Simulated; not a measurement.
# Pb4O4H4I4, r2SCAN: a self-consistent calculation at fixed positions

Program: an electronic-structure code (development build), plane waves with its own PAW datasets. The cell matches entry 9017629 of the Crystallography Open Database, at 1.019 times its volume per atom.

## Input

Lengths are in Å, energies in eV and positions fractional. Keys for the starting density, mixing and convergence are left out.

```yaml
crystal:
  lattice:
    - [7.87422808, 0.0, 0.0]
    - [0.0, 4.23751498, 0.0]
    - [0.0, 0.0, 10.53909133]
  atoms:
    - { symbol: Pb, position: [0.8194, 0.25, 0.58142] }
    - { symbol: Pb, position: [0.6806, 0.75, 0.08142] }
    - { symbol: Pb, position: [0.3194, 0.25, 0.91858] }
    - { symbol: Pb, position: [0.1806, 0.75, 0.41858] }
    - { symbol: O, position: [0.881, 0.75, 0.473] }
    - { symbol: O, position: [0.619, 0.25, 0.973] }
    - { symbol: O, position: [0.381, 0.75, 0.027] }
    - { symbol: O, position: [0.119, 0.25, 0.527] }
    - { symbol: H, position: [0.76, 0.75, 0.41] }
    - { symbol: H, position: [0.74, 0.25, 0.91] }
    - { symbol: H, position: [0.26, 0.75, 0.09] }
    - { symbol: H, position: [0.24, 0.25, 0.59] }
    - { symbol: I, position: [0.5471, 0.25, 0.3206] }
    - { symbol: I, position: [0.9529, 0.75, 0.8206] }
    - { symbol: I, position: [0.0471, 0.25, 0.1794] }
    - { symbol: I, position: [0.4529, 0.75, 0.6794] }
kpoints:
  mp_grid: { grid: [3, 4, 2], shift: [0.0, 0.5, 0.0] }
magnetization:
  spin_polarized: false
scf:
  occupations: { method: fermi_dirac }
  lower_state_search: "off"
hamiltonian:
  pseudopotentials: { kind: paw }
  xc: r2scan
basis:
  ecutwfc: 500
```

## Result

- Free energy: -80137.4731 eV per cell, -5008.5921 eV per atom (its zero depends on the PAW datasets)
- Energy extrapolated to zero smearing: -80137.4731 eV per cell
- Valence electrons: 152
- k-points at the start of the run: 8
- Spin: not polarised

Electrons near each atom are the smooth valence density's integral over a sphere (radii in Å: Pb 1.40, O 0.95, H 0.66, I 1.40). The spheres may overlap, only waves up to 11 Å⁻¹ are summed, and the values aren't ionic charges.

| Atom | Electrons |
|---|---|
| Pb 1 | 11.79 |
| Pb 2 | 11.79 |
| Pb 3 | 11.79 |
| Pb 4 | 11.79 |
| O 5 | 5.68 |
| O 6 | 5.68 |
| O 7 | 5.68 |
| O 8 | 5.68 |
| H 9 | 0.68 |
| H 10 | 0.68 |
| H 11 | 0.68 |
| H 12 | 0.68 |
| I 13 | 15.10 |
| I 14 | 15.10 |
| I 15 | 15.10 |
| I 16 | 15.10 |

Long-wave Fourier components of the smooth valence density, as its integral over the cell times exp(-iG·r), in electrons:

| h k l | d, Å | Re | Im |
|---|---|---|---|
| 1 0 1 | 6.308 | -9.31 | 0.00 |
| 1 0 -1 | 6.308 | -9.31 | 0.00 |
| 0 0 2 | 5.269 | 9.15 | 0.00 |
| 1 0 2 | 4.379 | 11.8 | 0.00 |
| 1 0 -2 | 4.379 | -11.8 | 0.00 |
| 2 0 0 | 3.937 | 15.9 | 0.00 |
| 0 1 1 | 3.932 | -21.5 | 0.00 |
| 0 1 -1 | 3.932 | 21.5 | 0.00 |
| 2 0 1 | 3.688 | -33.6 | 0.00 |
| 2 0 -1 | 3.688 | 33.6 | 0.00 |
| 1 1 1 | 3.518 | -17.7 | 0.00 |
| 1 1 -1 | 3.518 | -17.7 | 0.00 |
| 1 -1 1 | 3.518 | 17.7 | 0.00 |
| 1 -1 -1 | 3.518 | 17.7 | 0.00 |

This state isn't known to be the ground state.
